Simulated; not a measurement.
# Co3S2Sn2, r2SCAN +U: a self-consistent calculation at fixed positions

Program: an electronic-structure code (development build), plane waves with its own PAW datasets. The cell matches entry 1528948 of the Crystallography Open Database, at 0.965 times its volume per atom.

## Input

Lengths are in Å, energies in eV and positions fractional. Keys for the starting density, mixing and convergence are left out.

```yaml
crystal:
  lattice:
    - [2.64742989, 1.52849617, 4.32471859]
    - [-2.64742989, 1.52849617, 4.32471859]
    - [0.0, -3.05698246, 4.32471859]
  atoms:
    - { symbol: Co, position: [0.0, 0.0, 0.5], spin: 3.0 }
    - { symbol: Co, position: [0.5, 0.0, 0.0], spin: 3.0 }
    - { symbol: Co, position: [0.0, 0.5, 0.0], spin: 3.0 }
    - { symbol: S, position: [0.283, 0.283, 0.283], spin: 0.0 }
    - { symbol: S, position: [0.717, 0.717, 0.717], spin: 0.0 }
    - { symbol: Sn, position: [0.5, 0.5, 0.5], spin: 0.0 }
    - { symbol: Sn, position: [0.0, 0.0, 0.0], spin: 0.0 }
kpoints:
  mp_grid: { grid: [4, 4, 4], shift: [0.0, 0.0, 0.0] }
magnetization:
  spin_polarized: true
scf:
  occupations: { method: fermi_dirac }
  lower_state_search: full
hamiltonian:
  pseudopotentials: { kind: paw }
  xc: r2scan
  hubbard:
    projectors: all-electron-ortho-atomic
    sites: [{ species: Co, l: d, u: 4.22, j: 0.76 }]
total_charge: 1
basis:
  ecutwfc: 500
```

## Result

- Free energy: -29294.6417 eV per cell, -4184.9488 eV per atom (its zero depends on the PAW datasets)
- Energy extrapolated to zero smearing: -29294.6147 eV per cell
- Valence electrons: 90
- k-points at the start of the run: 36 (the crystal's symmetry wasn't imposed)
- Spin: collinear
- Total spin moment of the cell: about 1.1 μB

Electrons near each atom are the smooth valence density's integral over a sphere (radii in Å: Co 1.39, S 1.32, Sn 1.40). The spheres may overlap, only waves up to 11 Å⁻¹ are summed, and the values aren't ionic charges. The spin moments are the program's own, from other spheres that don't overlap.

| Atom | Electrons | Spin moment, μB |
|---|---|---|
| Co 1 | 17.10 | -1.56 |
| Co 2 | 17.15 | 1.44 |
| Co 3 | 17.15 | 1.44 |
| S 4 | 5.66 | -0.06 |
| S 5 | 5.66 | -0.06 |
| Sn 6 | 12.26 | -0.06 |
| Sn 7 | 12.17 | 0.02 |

Long-wave Fourier components of the smooth valence density, as its integral over the cell times exp(-iG·r), in electrons:

| h k l | d, Å | Re | Im |
|---|---|---|---|
| 1 1 1 | 4.325 | -38.9 | 0.00 |
| 0 1 0 | 4.323 | 12.8 | 0.00 |
| 1 0 0 | 4.323 | 12.8 | 0.00 |
| 0 0 1 | 4.323 | 12.9 | 0.00 |
| 1 1 0 | 3.744 | -1.23 | 0.00 |
| 0 1 1 | 3.744 | -1.10 | 0.00 |
| 1 0 1 | 3.744 | -1.10 | 0.00 |
| 1 2 1 | 2.648 | 5.55 | 0.00 |
| 2 1 1 | 2.648 | 5.55 | 0.00 |
| 1 1 2 | 2.648 | 5.45 | 0.00 |
| 1 -1 0 | 2.647 | 6.71 | 0.00 |
| 0 1 -1 | 2.647 | 6.70 | 0.00 |
| 1 0 -1 | 2.647 | 6.70 | 0.00 |
| 2 2 1 | 2.258 | 8.14 | 0.00 |

This state isn't known to be the ground state.
